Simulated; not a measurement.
# Ba2Fe4Se6, PBE: a self-consistent calculation at fixed positions

Program: an electronic-structure code (development build), plane waves with its own PAW datasets. The cell is a known structure type with other elements put in, then strained and with its atoms displaced. It was generated, and needn't be a real material.

## Input

Lengths are in Å, energies in eV and positions fractional. Keys for the starting density, mixing and convergence are left out.

```yaml
crystal:
  lattice:
    - [4.619202, 5.676197, -0.046646]
    - [4.452623, -5.545781, -0.152859]
    - [0.120064, -0.050044, -5.312542]
  atoms:
    - { symbol: Ba, position: [0.696559, 0.341948, 0.749203] }
    - { symbol: Ba, position: [0.305341, 0.689117, 0.248628] }
    - { symbol: Fe, position: [0.811179, 0.852365, 0.981374] }
    - { symbol: Fe, position: [0.14045, 0.136623, 0.489139] }
    - { symbol: Fe, position: [0.164287, 0.156413, 0.991053] }
    - { symbol: Fe, position: [0.844241, 0.822654, 0.474542] }
    - { symbol: Se, position: [0.582303, 0.820224, 0.725532] }
    - { symbol: Se, position: [0.455437, 0.182431, 0.259784] }
    - { symbol: Se, position: [0.880612, 0.606239, 0.233835] }
    - { symbol: Se, position: [0.151247, 0.369661, 0.747964] }
    - { symbol: Se, position: [0.121455, 0.871879, 0.766054] }
    - { symbol: Se, position: [0.898442, 0.139529, 0.225088] }
kpoints:
  mp_grid: { grid: [3, 3, 4], shift: [0.5, 0.0, 0.0] }
magnetization:
  spin_polarized: false
scf:
  occupations: { method: fermi_dirac }
  lower_state_search: "off"
hamiltonian:
  pseudopotentials: { kind: paw }
  xc: pbe
basis:
  ecutwfc: 420
```

## Result

- Free energy: -62642.2950 eV per cell, -5220.1912 eV per atom (its zero depends on the PAW datasets)
- Energy extrapolated to zero smearing: -62642.0994 eV per cell
- Valence electrons: 180
- k-points at the start of the run: 19
- Spin: not polarised

Electrons near each atom are the smooth valence density's integral over a sphere (radii in Å: Ba 1.40, Fe 1.40, Se 1.40). The spheres may overlap, only waves up to 11 Å⁻¹ are summed, and the values aren't ionic charges.

| Atom | Electrons |
|---|---|
| Ba 1 | 7.36 |
| Ba 2 | 7.36 |
| Fe 3 | 16.04 |
| Fe 4 | 16.10 |
| Fe 5 | 16.45 |
| Fe 6 | 16.10 |
| Se 7 | 15.25 |
| Se 8 | 15.00 |
| Se 9 | 15.39 |
| Se 10 | 15.66 |
| Se 11 | 15.20 |
| Se 12 | 15.28 |

Long-wave Fourier components of the smooth valence density, as its integral over the cell times exp(-iG·r), in electrons:

| h k l | d, Å | Re | Im |
|---|---|---|---|
| 1 0 0 | 7.154 | 40.7 | 1.80 |
| 0 1 0 | 6.948 | 36.7 | -0.12 |
| 1 -1 0 | 5.608 | 47.9 | -0.29 |
| 0 0 1 | 5.308 | 1.92 | -0.84 |
| 1 1 0 | 4.531 | -30.4 | -2.90 |
| 0 1 1 | 4.316 | -13.8 | -1.92 |
| 1 0 1 | 4.310 | 17.8 | -1.52 |
| 1 0 -1 | 4.217 | -14.0 | 2.94 |
| 0 1 -1 | 4.126 | 15.7 | -3.95 |
| 1 -1 -1 | 3.894 | 17.6 | -3.55 |
| 1 -1 1 | 3.817 | -18.4 | 9.22 |
| 2 0 0 | 3.577 | -11.6 | -6.82 |
| 1 1 1 | 3.525 | 12.1 | -0.60 |
| 2 -1 0 | 3.493 | 25.8 | -0.13 |

This state isn't known to be the ground state.
